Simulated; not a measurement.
# RbP3Zn4, PBEsol: a self-consistent calculation at fixed positions

Program: an electronic-structure code (development build), plane waves with its own PAW datasets. The cell is a known structure type with other elements put in, at an estimated volume, with no exact symmetry. It was generated, and needn't be a real material.

## Input

Lengths are in Å, energies in eV and positions fractional. Keys for the starting density, mixing and convergence are left out.

```yaml
crystal:
  lattice:
    - [4.07883187, -0.06060653, 0.01705363]
    - [-0.06060653, 4.06657498, -0.03391918]
    - [0.04313146, -0.08578918, 10.66850779]
  atoms:
    - { symbol: Rb, position: [0.997855, 0.011064, 0.501842] }
    - { symbol: P, position: [0.495303, 0.493883, 0.280565] }
    - { symbol: P, position: [0.492775, 0.520538, 0.722932] }
    - { symbol: P, position: [0.995298, 0.006251, 0.003375] }
    - { symbol: Zn, position: [0.002815, 0.480943, 0.154636] }
    - { symbol: Zn, position: [0.504948, 0.993342, 0.152987] }
    - { symbol: Zn, position: [0.980807, 0.483212, 0.842165] }
    - { symbol: Zn, position: [0.500106, 0.997397, 0.846825] }
kpoints:
  mp_grid: { grid: [5, 5, 2], shift: [0.0, 0.0, 0.0] }
magnetization:
  spin_polarized: false
scf:
  occupations: { method: gaussian, width: 0.0625 }
  lower_state_search: "off"
hamiltonian:
  pseudopotentials: { kind: paw }
  xc: pbesol
basis:
  ecutwfc: 420
```

## Result

- Free energy: -18562.7416 eV per cell, -2320.3427 eV per atom (its zero depends on the PAW datasets)
- Energy extrapolated to zero smearing: -18562.7416 eV per cell
- Valence electrons: 72
- k-points at the start of the run: 26
- Spin: not polarised

Electrons near each atom are the smooth valence density's integral over a sphere (radii in Å: Rb 1.40, P 1.39, Zn 1.40). The spheres may overlap, only waves up to 11 Å⁻¹ are summed, and the values aren't ionic charges.

| Atom | Electrons |
|---|---|
| Rb 1 | 7.46 |
| P 2 | 4.49 |
| P 3 | 4.53 |
| P 4 | 4.57 |
| Zn 5 | 11.29 |
| Zn 6 | 11.28 |
| Zn 7 | 11.28 |
| Zn 8 | 11.30 |

Long-wave Fourier components of the smooth valence density, as its integral over the cell times exp(-iG·r), in electrons:

| h k l | d, Å | Re | Im |
|---|---|---|---|
| 0 0 1 | 10.667 | 20.8 | 0.14 |
| 0 0 2 | 5.334 | -11.9 | -0.32 |
| 1 0 0 | 4.077 | 2.49 | 1.24 |
| 0 1 0 | 4.065 | 2.67 | -1.85 |
| 0 1 -1 | 3.819 | -0.91 | -0.56 |
| 1 0 1 | 3.819 | -2.80 | 0.78 |
| 1 0 -1 | 3.799 | -1.17 | 0.71 |
| 0 1 1 | 3.778 | -1.63 | -0.74 |
| 0 0 3 | 3.556 | -35.5 | -0.64 |
| 0 1 -2 | 3.259 | 11.1 | 0.15 |
| 1 0 2 | 3.252 | 9.16 | -0.66 |
| 1 0 -2 | 3.227 | 10.7 | 0.27 |
| 0 1 2 | 3.208 | 11.1 | -0.16 |
| 1 -1 0 | 2.922 | -23.9 | 2.52 |

This state isn't known to be the ground state.
